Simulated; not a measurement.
# As8Sr3Zn4, a composed functional: a self-consistent calculation at fixed positions

Program: an electronic-structure code (development build), plane waves with its own PAW datasets. The cell is a crystal's, with a point defect. It was generated, and needn't be a real material.

## Input

Lengths are in Å, energies in eV and positions fractional. Keys for the starting density, mixing and convergence are left out.

```yaml
crystal:
  lattice:
    - [22.539531, -0.157619, -0.044861]
    - [-0.029883, 4.212695, -0.012687]
    - [-0.00868, -0.012948, 4.364568]
  atoms:
    - { symbol: As, position: [0.325845, 0.255427, 0.709047] }
    - { symbol: As, position: [0.179542, 0.747398, 0.21075] }
    - { symbol: As, position: [0.822248, 0.264122, 0.779719] }
    - { symbol: As, position: [0.682553, 0.752372, 0.287783] }
    - { symbol: As, position: [0.003825, 0.225518, 0.216713] }
    - { symbol: As, position: [0.497404, 0.755776, 0.736389] }
    - { symbol: As, position: [0.495195, 0.267996, 0.288721] }
    - { symbol: As, position: [0.99673, 0.770662, 0.783333] }
    - { symbol: Sr, position: [0.115572, 0.243208, 0.724428] }
    - { symbol: Sr, position: [0.381891, 0.717359, 0.228185] }
    - { symbol: Sr, position: [0.88384, 0.764738, 0.279786] }
    - { symbol: Zn, position: [0.248908, 0.214338, 0.213125] }
    - { symbol: Zn, position: [0.24658, 0.753838, 0.747034] }
    - { symbol: Zn, position: [0.751131, 0.248966, 0.255571] }
    - { symbol: Zn, position: [0.748363, 0.743893, 0.763979] }
kpoints:
  mp_grid: { grid: [1, 4, 4], shift: [0.5, 0.5, 0.0] }
magnetization:
  spin_polarized: false
scf:
  occupations: { method: fermi_dirac }
  lower_state_search: "off"
hamiltonian:
  pseudopotentials: { kind: paw }
  xc: { exchange: { slater: 0.39, b88: 0.61 }, correlation: lyp }
basis:
  ecutwfc: 420
```

## Result

- Free energy: -62155.0469 eV per cell, -4143.6698 eV per atom (its zero depends on the PAW datasets)
- Energy extrapolated to zero smearing: -62154.9324 eV per cell
- Valence electrons: 198
- k-points at the start of the run: 8
- Spin: not polarised

Electrons near each atom are the smooth valence density's integral over a sphere (radii in Å: As 1.40, Sr 1.40, Zn 1.40). The spheres may overlap, only waves up to 11 Å⁻¹ are summed, and the values aren't ionic charges.

| Atom | Electrons |
|---|---|
| As 1 | 13.99 |
| As 2 | 14.09 |
| As 3 | 14.05 |
| As 4 | 13.86 |
| As 5 | 13.81 |
| As 6 | 13.65 |
| As 7 | 13.68 |
| As 8 | 13.80 |
| Sr 9 | 8.01 |
| Sr 10 | 8.03 |
| Sr 11 | 8.00 |
| Zn 12 | 11.17 |
| Zn 13 | 11.16 |
| Zn 14 | 11.18 |
| Zn 15 | 11.16 |

Long-wave Fourier components of the smooth valence density, as its integral over the cell times exp(-iG·r), in electrons:

| h k l | d, Å | Re | Im |
|---|---|---|---|
| 1 0 0 | 22.538 | 7.65 | -7.04 |
| 2 0 0 | 11.269 | -21.6 | 10.9 |
| 3 0 0 | 7.513 | -5.37 | -10.5 |
| 4 0 0 | 5.634 | 60.7 | 5.48 |
| 5 0 0 | 4.508 | -4.34 | 2.37 |
| 0 0 1 | 4.364 | 1.65 | -5.68 |
| 1 0 -1 | 4.288 | 8.12 | -6.67 |
| 1 0 1 | 4.282 | 15.0 | 1.34 |
| 0 1 0 | 4.212 | 2.64 | 6.45 |
| 1 -1 0 | 4.151 | 10.0 | 2.22 |
| 1 1 0 | 4.130 | 0.97 | -5.92 |
| 2 0 -1 | 4.075 | 17.0 | -1.20 |
| 2 0 1 | 4.064 | -19.5 | 0.16 |
| 2 -1 0 | 3.964 | -17.5 | -1.40 |

This state isn't known to be the ground state.
